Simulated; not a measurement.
# P2Cu2Hf2, HSE06: a self-consistent calculation at fixed positions

Program: an electronic-structure code (development build), plane waves with its own PAW datasets. The cell is strained, with displaced atoms. It was generated, and needn't be a real material.

## Input

Lengths are in Å, energies in eV and positions fractional. Keys for the starting density, mixing and convergence are left out.

```yaml
crystal:
  lattice:
    - [5.592602, 3.257553, 0.000861]
    - [-1.856368, 3.243987, 0.011475]
    - [-0.008605, 0.016516, 6.048223]
  atoms:
    - { symbol: P, position: [0.150024, 0.477778, 0.221271] }
    - { symbol: P, position: [0.652175, 0.02582, 0.211499] }
    - { symbol: Cu, position: [0.122781, 0.503085, 0.644888] }
    - { symbol: Cu, position: [0.683907, 0.988058, 0.664425] }
    - { symbol: Hf, position: [0.013418, 0.998616, 0.010066] }
    - { symbol: Hf, position: [0.519736, 0.405035, 0.910574] }
kpoints:
  mp_grid: { grid: [2, 3, 2], shift: [0, 0, 0] }
magnetization:
  spin_polarized: false
scf:
  occupations: { method: fermi_dirac }
hamiltonian:
  pseudopotentials: { kind: paw }
  xc: hse06
basis:
  ecutwfc: 420
```

## Result

The hybrid ran on the mesh above. Its free energy and density were then corrected to a 3×5×3 mesh, by adding the change that a PBE run showed between the two meshes.

- Free energy: -46202.2280 eV per cell, -7700.3713 eV per atom (its zero depends on the PAW datasets)
- Valence electrons: 100
- k-points at the start of the run: 8
- Spin: not polarised

Electrons near each atom are the smooth valence density's integral over a sphere (radii in Å: P 1.39, Cu 1.40, Hf 1.40). The spheres may overlap, only waves up to 11 Å⁻¹ are summed, and the values aren't ionic charges.

| Atom | Electrons |
|---|---|
| P 1 | 4.66 |
| P 2 | 4.44 |
| Cu 3 | 18.20 |
| Cu 4 | 18.42 |
| Hf 5 | 23.94 |
| Hf 6 | 23.76 |

Long-wave Fourier components of the smooth valence density, as its integral over the cell times exp(-iG·r), in electrons:

| h k l | d, Å | Re | Im |
|---|---|---|---|
| 1 0 0 | 6.472 | 5.76 | 4.81 |
| 0 0 1 | 6.048 | 24.3 | 32.1 |
| 1 0 1 | 4.419 | -6.11 | -8.83 |
| 1 0 -1 | 4.418 | 4.77 | 8.84 |
| 0 1 0 | 3.737 | 3.39 | -10.2 |
| 1 1 0 | 3.247 | 14.1 | 34.3 |
| 2 0 0 | 3.236 | 24.3 | -37.7 |
| 1 -1 0 | 3.226 | 12.9 | 14.2 |
| 0 1 1 | 3.188 | 10.6 | -17.3 |
| 0 1 -1 | 3.171 | 3.49 | -1.36 |
| 0 0 2 | 3.024 | 10.8 | -15.2 |
| 1 1 1 | 2.868 | 17.9 | -11.9 |
| 1 1 -1 | 2.854 | 58.9 | -1.49 |
| 2 0 1 | 2.853 | 54.1 | 7.52 |

This state isn't known to be the ground state.
